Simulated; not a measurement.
# O2Br2Sb2, r2SCAN: a self-consistent calculation at fixed positions

Program: an electronic-structure code (development build), plane waves with its own PAW datasets. The cell is a known structure type with other elements put in, at an estimated volume. It was generated, and needn't be a real material.

## Input

Lengths are in Å, energies in eV and positions fractional. Keys for the starting density, mixing and convergence are left out.

```yaml
crystal:
  lattice:
    - [3.830456, 0.0, 0.0]
    - [0.0, 3.830456, 0.0]
    - [0.0, 0.0, 7.901108]
  atoms:
    - { symbol: O, position: [0.0, 0.0, 0.0] }
    - { symbol: O, position: [0.5, 0.5, 0.0] }
    - { symbol: Br, position: [0.0, 0.5, 0.653] }
    - { symbol: Br, position: [0.5, 0.0, 0.347] }
    - { symbol: Sb, position: [0.0, 0.5, 0.154] }
    - { symbol: Sb, position: [0.5, 0.0, 0.846] }
kpoints:
  mp_grid: { grid: [5, 5, 3], shift: [0.0, 0.0, 0.0] }
magnetization:
  spin_polarized: false
scf:
  occupations: { method: cold, width: 0.1085 }
  lower_state_search: "off"
hamiltonian:
  pseudopotentials: { kind: paw }
  xc: r2scan
basis:
  ecutwfc: 500
```

## Result

- Free energy: -19722.1885 eV per cell, -3287.0314 eV per atom (its zero depends on the PAW datasets)
- Energy extrapolated to zero smearing: -19722.1885 eV per cell
- Valence electrons: 56
- k-points at the start of the run: 12
- Spin: not polarised

Electrons near each atom are the smooth valence density's integral over a sphere (radii in Å: O 0.95, Br 1.40, Sb 1.40). The spheres may overlap, only waves up to 11 Å⁻¹ are summed, and the values aren't ionic charges.

| Atom | Electrons |
|---|---|
| O 1 | 5.70 |
| O 2 | 5.70 |
| Br 3 | 6.11 |
| Br 4 | 6.11 |
| Sb 5 | 12.82 |
| Sb 6 | 12.82 |

Long-wave Fourier components of the smooth valence density, as its integral over the cell times exp(-iG·r), in electrons:

| h k l | d, Å | Re | Im |
|---|---|---|---|
| 0 0 1 | 7.901 | 19.7 | 0.00 |
| 0 0 2 | 3.951 | -0.40 | 0.00 |
| 0 1 1 | 3.447 | 0.00 | 10.0 |
| 0 1 -1 | 3.447 | 0.00 | -10.0 |
| 1 0 1 | 3.447 | 0.00 | -10.0 |
| 1 0 -1 | 3.447 | 0.00 | 10.0 |
| 0 1 2 | 2.750 | 0.00 | 19.7 |
| 0 1 -2 | 2.750 | 0.00 | -19.7 |
| 1 0 2 | 2.750 | 0.00 | -19.7 |
| 1 0 -2 | 2.750 | 0.00 | 19.7 |
| 1 1 0 | 2.708 | -12.4 | 0.00 |
| 1 -1 0 | 2.708 | -12.4 | 0.00 |
| 0 0 3 | 2.634 | -2.95 | 0.00 |
| 1 1 1 | 2.562 | 1.65 | 0.00 |

This state isn't known to be the ground state.
